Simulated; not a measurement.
# O6Sr2ReSi, r2SCAN: a self-consistent calculation at fixed positions

Program: an electronic-structure code (development build), plane waves with its own PAW datasets. The cell is a known structure type with other elements put in, then strained and with its atoms displaced. It was generated, and needn't be a real material.

## Input

Lengths are in Å, energies in eV and positions fractional. Keys for the starting density, mixing and convergence are left out.

```yaml
crystal:
  lattice:
    - [-0.008391, 4.092952, 4.105471]
    - [4.093885, 0.000531, 4.096549]
    - [4.105407, 4.095552, -0.010991]
  atoms:
    - { symbol: O, position: [0.724691, 0.252449, 0.243791] }
    - { symbol: O, position: [0.238176, 0.81349, 0.219296] }
    - { symbol: O, position: [0.28887, 0.781175, 0.695305] }
    - { symbol: O, position: [0.749508, 0.222841, 0.778233] }
    - { symbol: O, position: [0.259136, 0.258451, 0.725726] }
    - { symbol: O, position: [0.740603, 0.728684, 0.249428] }
    - { symbol: Sr, position: [0.305919, 0.214228, 0.28616] }
    - { symbol: Sr, position: [0.75183, 0.772477, 0.734947] }
    - { symbol: Re, position: [8.0e-06, 0.978759, 0.000486] }
    - { symbol: Si, position: [0.496665, 0.559378, 0.464978] }
kpoints:
  mp_grid: { grid: [4, 4, 4], shift: [0.0, 0.0, 0.0] }
magnetization:
  spin_polarized: true
  magnetic_field: -5.07
scf:
  occupations: { method: fermi_dirac }
hamiltonian:
  pseudopotentials: { kind: paw }
  xc: r2scan
total_charge: -1
basis:
  ecutwfc: 500
```

## Result

- Free energy: -22036.8892 eV per cell, -2203.6889 eV per atom (its zero depends on the PAW datasets)
- Energy extrapolated to zero smearing: -22036.8552 eV per cell
- Valence electrons: 76
- k-points at the start of the run: 36
- Spin: collinear
- Total spin moment of the cell: about -3.4 μB

Electrons near each atom are the smooth valence density's integral over a sphere (radii in Å: O 0.95, Sr 1.40, Re 1.40, Si 1.40). The spheres may overlap, only waves up to 11 Å⁻¹ are summed, and the values aren't ionic charges. The spin moments are the program's own, from other spheres that don't overlap.

| Atom | Electrons | Spin moment, μB |
|---|---|---|
| O 1 | 5.69 | -0.08 |
| O 2 | 5.79 | -0.16 |
| O 3 | 5.79 | -0.08 |
| O 4 | 5.74 | -0.17 |
| O 5 | 5.64 | -0.05 |
| O 6 | 5.85 | -0.07 |
| Sr 7 | 8.12 | 0.00 |
| Sr 8 | 7.99 | 0.00 |
| Re 9 | 14.08 | -1.25 |
| Si 10 | 4.22 | -0.09 |

Long-wave Fourier components of the smooth valence density, as its integral over the cell times exp(-iG·r), in electrons:

| h k l | d, Å | Re | Im |
|---|---|---|---|
| 0 0 1 | 4.746 | 6.59 | -0.67 |
| 1 0 0 | 4.742 | 4.41 | 0.45 |
| 1 1 1 | 4.729 | 11.1 | 1.28 |
| 0 1 0 | 4.728 | 14.8 | 1.62 |
| 1 1 0 | 4.106 | 9.47 | -0.10 |
| 0 1 1 | 4.104 | 10.1 | 0.65 |
| 1 0 1 | 4.094 | 11.4 | 5.24 |
| 1 0 -1 | 2.910 | 9.40 | 1.76 |
| 0 1 -1 | 2.900 | 8.34 | 0.34 |
| 1 1 2 | 2.900 | 7.96 | -1.00 |
| 2 1 1 | 2.899 | 7.12 | -3.06 |
| 1 -1 0 | 2.897 | 8.32 | -4.82 |
| 1 2 1 | 2.896 | 7.90 | -2.08 |
| 1 1 -1 | 2.479 | 9.23 | 1.81 |

This state isn't known to be the ground state.
